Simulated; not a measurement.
# Cs2F12Nb2, PBE: a self-consistent calculation at fixed positions

Program: an electronic-structure code (development build), plane waves with its own PAW datasets. The cell is strained, with displaced atoms. It was generated, and needn't be a real material.

## Input

Lengths are in Å, energies in eV and positions fractional. Keys for the starting density, mixing and convergence are left out.

```yaml
crystal:
  lattice:
    - [3.916721, 7.109376, -0.042909]
    - [-3.996151, 2.398514, 2.749099]
    - [3.924742, -2.408698, 5.403469]
  atoms:
    - { symbol: Cs, position: [0.001712, 0.995948, 0.005176] }
    - { symbol: Cs, position: [0.495944, 0.985927, 0.493573] }
    - { symbol: F, position: [0.448512, 0.594071, 0.765408] }
    - { symbol: F, position: [0.947516, 0.57246, 0.256713] }
    - { symbol: F, position: [0.365257, 0.208488, 0.945333] }
    - { symbol: F, position: [0.865762, 0.205129, 0.446374] }
    - { symbol: F, position: [0.184048, 0.311927, 0.392106] }
    - { symbol: F, position: [0.693991, 0.310445, 0.89825] }
    - { symbol: F, position: [0.054478, 0.409131, 0.747772] }
    - { symbol: F, position: [0.554323, 0.414645, 0.238375] }
    - { symbol: F, position: [0.131559, 0.802145, 0.554743] }
    - { symbol: F, position: [0.644259, 0.785926, 0.060308] }
    - { symbol: F, position: [0.315068, 0.701285, 0.105227] }
    - { symbol: F, position: [0.816427, 0.697733, 0.606201] }
    - { symbol: Nb, position: [0.996023, 0.511543, 0.499296] }
    - { symbol: Nb, position: [0.494909, 0.509022, 0.012739] }
kpoints:
  mp_grid: { grid: [3, 4, 3], shift: [0.5, 0.0, 0.5] }
magnetization:
  spin_polarized: false
scf:
  occupations: { method: fermi_dirac }
  lower_state_search: "off"
hamiltonian:
  pseudopotentials: { kind: paw }
  xc: pbe
basis:
  ecutwfc: 420
```

## Result

- Free energy: -30163.7603 eV per cell, -1885.2350 eV per atom (its zero depends on the PAW datasets)
- Energy extrapolated to zero smearing: -30163.7603 eV per cell
- Valence electrons: 128
- k-points at the start of the run: 19
- Spin: not polarised

Electrons near each atom are the smooth valence density's integral over a sphere (radii in Å: Cs 1.40, F 0.96, Nb 1.40). The spheres may overlap, only waves up to 11 Å⁻¹ are summed, and the values aren't ionic charges.

| Atom | Electrons |
|---|---|
| Cs 1 | 6.69 |
| Cs 2 | 6.68 |
| F 3 | 6.73 |
| F 4 | 6.76 |
| F 5 | 6.71 |
| F 6 | 6.70 |
| F 7 | 6.72 |
| F 8 | 6.69 |
| F 9 | 6.70 |
| F 10 | 6.78 |
| F 11 | 6.71 |
| F 12 | 6.71 |
| F 13 | 6.76 |
| F 14 | 6.75 |
| Nb 15 | 12.31 |
| Nb 16 | 12.43 |

Long-wave Fourier components of the smooth valence density, as its integral over the cell times exp(-iG·r), in electrons:

| h k l | d, Å | Re | Im |
|---|---|---|---|
| 1 0 0 | 8.110 | 0.90 | 0.19 |
| 0 0 1 | 6.991 | 0.86 | -1.66 |
| 1 0 -1 | 5.375 | -33.6 | -1.28 |
| 0 1 0 | 5.329 | -31.8 | 1.71 |
| 1 0 1 | 5.218 | -32.4 | 0.80 |
| 0 1 -1 | 4.638 | -0.91 | -1.46 |
| 1 1 0 | 4.503 | 0.02 | -1.90 |
| 1 -1 0 | 4.406 | 0.19 | 0.44 |
| 1 1 -1 | 4.098 | 25.6 | -0.39 |
| 2 0 0 | 4.055 | 24.9 | 1.38 |
| 1 -1 1 | 3.958 | 23.6 | 0.55 |
| 0 1 1 | 3.926 | -1.46 | 0.53 |
| 2 0 -1 | 3.554 | -0.43 | 0.94 |
| 1 1 1 | 3.535 | 23.5 | -0.97 |

This state isn't known to be the ground state.
